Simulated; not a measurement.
# O6CoReSr2, PBE +U: a self-consistent calculation at fixed positions

Program: an electronic-structure code (development build), plane waves with its own PAW datasets. The cell matches entry 4031263 of the Crystallography Open Database, at 0.993 times its volume per atom.

## Input

Lengths are in Å, energies in eV and positions fractional. Keys for the starting density, mixing and convergence are left out.

```yaml
crystal:
  lattice:
    - [-2.77497882, 2.77497882, 3.9664075]
    - [2.77497882, -2.77497882, 3.9664075]
    - [2.77497882, 2.77497882, -3.9664075]
  atoms:
    - { symbol: O, position: [0.2282, 0.2897, 0.5179] }
    - { symbol: O, position: [0.2897, 0.7718, 0.0615] }
    - { symbol: O, position: [0.7718, 0.7103, 0.4821] }
    - { symbol: O, position: [0.7103, 0.2282, 0.9385] }
    - { symbol: Co, position: [0.0, 0.0, 0.0], spin: 3.0 }
    - { symbol: Re, position: [0.5, 0.5, 0.0], spin: 2.0 }
    - { symbol: Sr, position: [0.75, 0.25, 0.5] }
    - { symbol: Sr, position: [0.25, 0.75, 0.5] }
    - { symbol: O, position: [0.2575, 0.2575, 0.0] }
    - { symbol: O, position: [0.7425, 0.7425, 0.0] }
kpoints:
  mp_grid: { grid: [4, 4, 5], shift: [0.5, 0.5, 0.0] }
magnetization:
  spin_polarized: true
scf:
  occupations: { method: fermi_dirac }
hamiltonian:
  pseudopotentials: { kind: paw }
  xc: pbe
  hubbard:
    projectors: all-electron-ortho-atomic
    sites: [{ species: Co, l: d, u_eff: 6.97 }]
basis:
  ecutwfc: 420
```

## Result

- Free energy: -26491.2936 eV per cell, -2649.1294 eV per atom (its zero depends on the PAW datasets)
- Energy extrapolated to zero smearing: -26491.2316 eV per cell
- Valence electrons: 88
- k-points at the start of the run: 40
- Spin: collinear
- Total spin moment of the cell: about 2.1 μB

Electrons near each atom are the smooth valence density's integral over a sphere (radii in Å: O 0.95, Co 1.39, Re 1.40, Sr 1.40). The spheres may overlap, only waves up to 11 Å⁻¹ are summed, and the values aren't ionic charges. The spin moments are the program's own, from other spheres that don't overlap.

| Atom | Electrons | Spin moment, μB |
|---|---|---|
| O 1 | 5.76 | 0.00 |
| O 2 | 5.76 | 0.00 |
| O 3 | 5.76 | 0.00 |
| O 4 | 5.76 | 0.00 |
| Co 5 | 16.69 | 2.60 |
| Re 6 | 14.79 | -0.36 |
| Sr 7 | 8.05 | -0.01 |
| Sr 8 | 8.05 | -0.01 |
| O 9 | 5.75 | 0.00 |
| O 10 | 5.75 | 0.00 |

Eigenvalues of the Hubbard occupation matrices (spin up; spin down):

- Co 5 3d: 0.99 0.99 0.99 0.99 1.00; 0.06 0.10 0.10 0.99 0.99

Long-wave Fourier components of the smooth valence density, as its integral over the cell times exp(-iG·r), in electrons:

| h k l | d, Å | Re | Im |
|---|---|---|---|
| 0 1 0 | 4.548 | 1.82 | 0.00 |
| 0 1 -1 | 4.548 | 1.82 | 0.00 |
| 1 0 0 | 4.548 | 1.82 | 0.00 |
| 1 0 -1 | 4.548 | 1.84 | 0.00 |
| 1 1 -1 | 3.966 | 22.2 | 0.00 |
| 1 -1 0 | 3.924 | 21.3 | 0.00 |
| 0 0 1 | 3.924 | 21.3 | 0.00 |
| 0 2 -1 | 2.790 | 18.7 | 0.00 |
| 1 1 0 | 2.790 | 18.6 | 0.00 |
| 1 1 -2 | 2.790 | 18.7 | 0.00 |
| 2 0 -1 | 2.790 | 18.7 | 0.00 |
| 1 -1 -1 | 2.775 | 20.5 | 0.00 |
| 1 -1 1 | 2.775 | 20.5 | 0.00 |
| 1 2 -2 | 2.387 | 5.11 | 0.00 |

This state isn't known to be the ground state.
